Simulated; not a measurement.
# Ca4Si4Mg4, PBE: a self-consistent calculation at fixed positions

Program: an electronic-structure code (development build), plane waves with its own PAW datasets. The cell is strained, with displaced atoms. It was generated, and needn't be a real material.

## Input

Lengths are in Å, energies in eV and positions fractional. Keys for the starting density, mixing and convergence are left out.

```yaml
crystal:
  lattice:
    - [7.301023, 0.000307, 0.001061]
    - [0.000182, 4.324966, 0.001274]
    - [0.001183, 0.002395, 8.137643]
  atoms:
    - { symbol: Ca, position: [0.072068, 0.211902, 0.743576] }
    - { symbol: Ca, position: [0.517509, 0.822289, 0.196022] }
    - { symbol: Ca, position: [0.519366, 0.169945, 0.821627] }
    - { symbol: Ca, position: [0.959569, 0.749376, 0.334919] }
    - { symbol: Si, position: [0.261877, 0.290313, 0.378179] }
    - { symbol: Si, position: [0.224853, 0.829145, 0.88398] }
    - { symbol: Si, position: [0.75462, 0.17169, 0.138093] }
    - { symbol: Si, position: [0.715364, 0.698772, 0.614458] }
    - { symbol: Mg, position: [0.142191, 0.211736, 0.057712] }
    - { symbol: Mg, position: [0.330703, 0.696055, 0.611143] }
    - { symbol: Mg, position: [0.627585, 0.266727, 0.442466] }
    - { symbol: Mg, position: [0.843186, 0.696339, 0.946869] }
kpoints:
  mp_grid: { grid: [3, 4, 3], shift: [0.5, 0.5, 0.5] }
magnetization:
  spin_polarized: false
scf:
  occupations: { method: fermi_dirac }
  lower_state_search: "off"
hamiltonian:
  pseudopotentials: { kind: paw }
  xc: pbe
basis:
  ecutwfc: 420
```

## Result

- Free energy: -17505.6135 eV per cell, -1458.8011 eV per atom (its zero depends on the PAW datasets)
- Energy extrapolated to zero smearing: -17505.5845 eV per cell
- Valence electrons: 96
- k-points at the start of the run: 18
- Spin: not polarised

Electrons near each atom are the smooth valence density's integral over a sphere (radii in Å: Ca 1.40, Si 1.40, Mg 1.40). The spheres may overlap, only waves up to 11 Å⁻¹ are summed, and the values aren't ionic charges.

| Atom | Electrons |
|---|---|
| Ca 1 | 8.80 |
| Ca 2 | 8.70 |
| Ca 3 | 8.60 |
| Ca 4 | 8.52 |
| Si 5 | 3.20 |
| Si 6 | 3.71 |
| Si 7 | 3.47 |
| Si 8 | 3.27 |
| Mg 9 | 9.23 |
| Mg 10 | 9.15 |
| Mg 11 | 9.17 |
| Mg 12 | 9.02 |

Long-wave Fourier components of the smooth valence density, as the integral over the cell of the density times exp(-iG·r), in electrons:

| h k l | d, Å | Re | Im |
|---|---|---|---|
| 0 0 1 | 8.138 | 3.30 | 2.87 |
| 1 0 0 | 7.301 | -1.46 | -0.59 |
| 1 0 1 | 5.435 | 17.0 | -0.04 |
| 1 0 -1 | 5.434 | 1.43 | 0.07 |
| 0 1 0 | 4.325 | 5.01 | -0.33 |
| 0 0 2 | 4.069 | -0.13 | 3.75 |
| 0 1 1 | 3.820 | 12.2 | -3.32 |
| 0 1 -1 | 3.818 | 1.01 | -0.79 |
| 1 1 0 | 3.721 | -7.42 | -0.47 |
| 1 -1 0 | 3.721 | 1.89 | -3.59 |
| 2 0 0 | 3.651 | 6.45 | -7.57 |
| 1 0 2 | 3.555 | -10.5 | 8.28 |
| 1 0 -2 | 3.554 | 15.3 | 0.13 |
| 1 1 1 | 3.385 | -16.7 | -5.81 |

This state isn't known to be the ground state.
